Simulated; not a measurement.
# F6Rb2Th, a composed functional: a self-consistent calculation at fixed positions

Program: an electronic-structure code (development build), plane waves with its own PAW datasets. The cell is strained, with displaced atoms. It was generated, and needn't be a real material.

## Input

Lengths are in Å, energies in eV and positions fractional. Keys for the starting density, mixing and convergence are left out.

```yaml
crystal:
  lattice:
    - [3.468613, 6.090127, 0.248769]
    - [-3.685251, 6.215203, 0.00048]
    - [0.138825, 0.08046, 3.858988]
  atoms:
    - { symbol: F, position: [0.225643, 0.74459, 0.523003] }
    - { symbol: F, position: [0.801781, 0.007553, 0.520531] }
    - { symbol: F, position: [0.990014, 0.232631, 0.512184] }
    - { symbol: Rb, position: [0.331471, 0.32538, 0.482228] }
    - { symbol: Rb, position: [0.669289, 0.644593, 0.514608] }
    - { symbol: F, position: [0.658983, 0.367708, 0.001192] }
    - { symbol: F, position: [0.35841, 0.977691, 0.054876] }
    - { symbol: F, position: [0.986053, 0.632772, 0.006197] }
    - { symbol: Th, position: [2.6e-05, 0.041125, 0.068553] }
kpoints:
  mp_grid: { grid: [2, 2, 3], shift: [0, 0, 0] }
magnetization:
  spin_polarized: false
scf:
  occupations: { method: cold, width: 0.0125 }
hamiltonian:
  pseudopotentials: { kind: paw }
  xc: { preset: r2scan0, exx: 0.339 }
basis:
  ecutwfc: 500
```

## Result

The hybrid ran on the mesh above. Its free energy and density were then corrected to a 3×3×5 mesh, by adding the change that an r2SCAN run showed between the two meshes.

- Free energy: -24665.7946 eV per cell, -2740.6438 eV per atom (its zero depends on the PAW datasets)
- Valence electrons: 72
- k-points at the start of the run: 8
- Spin: not polarised

Electrons near each atom are the smooth valence density's integral over a sphere (radii in Å: F 0.96, Rb 1.40, Th 1.40). The spheres may overlap, only waves up to 11 Å⁻¹ are summed, and the values aren't ionic charges.

| Atom | Electrons |
|---|---|
| F 1 | 6.73 |
| F 2 | 6.79 |
| F 3 | 6.83 |
| Rb 4 | 7.46 |
| Rb 5 | 7.47 |
| F 6 | 6.75 |
| F 7 | 6.75 |
| F 8 | 6.71 |
| Th 9 | 8.28 |

Long-wave Fourier components of the smooth valence density, as its integral over the cell times exp(-iG·r), in electrons:

| h k l | d, Å | Re | Im |
|---|---|---|---|
| 0 1 0 | 6.274 | 5.18 | -1.96 |
| 1 1 0 | 6.146 | 9.81 | -4.11 |
| 1 0 0 | 6.074 | 10.2 | 1.18 |
| 0 0 1 | 3.849 | -6.00 | -2.66 |
| 1 2 0 | 3.612 | 2.70 | -6.44 |
| 1 -1 0 | 3.568 | 1.18 | -3.58 |
| 2 1 0 | 3.497 | 4.26 | 6.98 |
| 1 0 1 | 3.380 | -2.76 | 1.02 |
| 0 1 -1 | 3.343 | 1.58 | 3.34 |
| 1 1 1 | 3.327 | -3.46 | -2.46 |
| 0 1 1 | 3.223 | -1.21 | -2.29 |
| 1 1 -1 | 3.201 | -0.47 | -3.69 |
| 0 2 0 | 3.137 | -1.31 | -3.48 |
| 1 0 -1 | 3.137 | 1.09 | 0.88 |

This state isn't known to be the ground state.
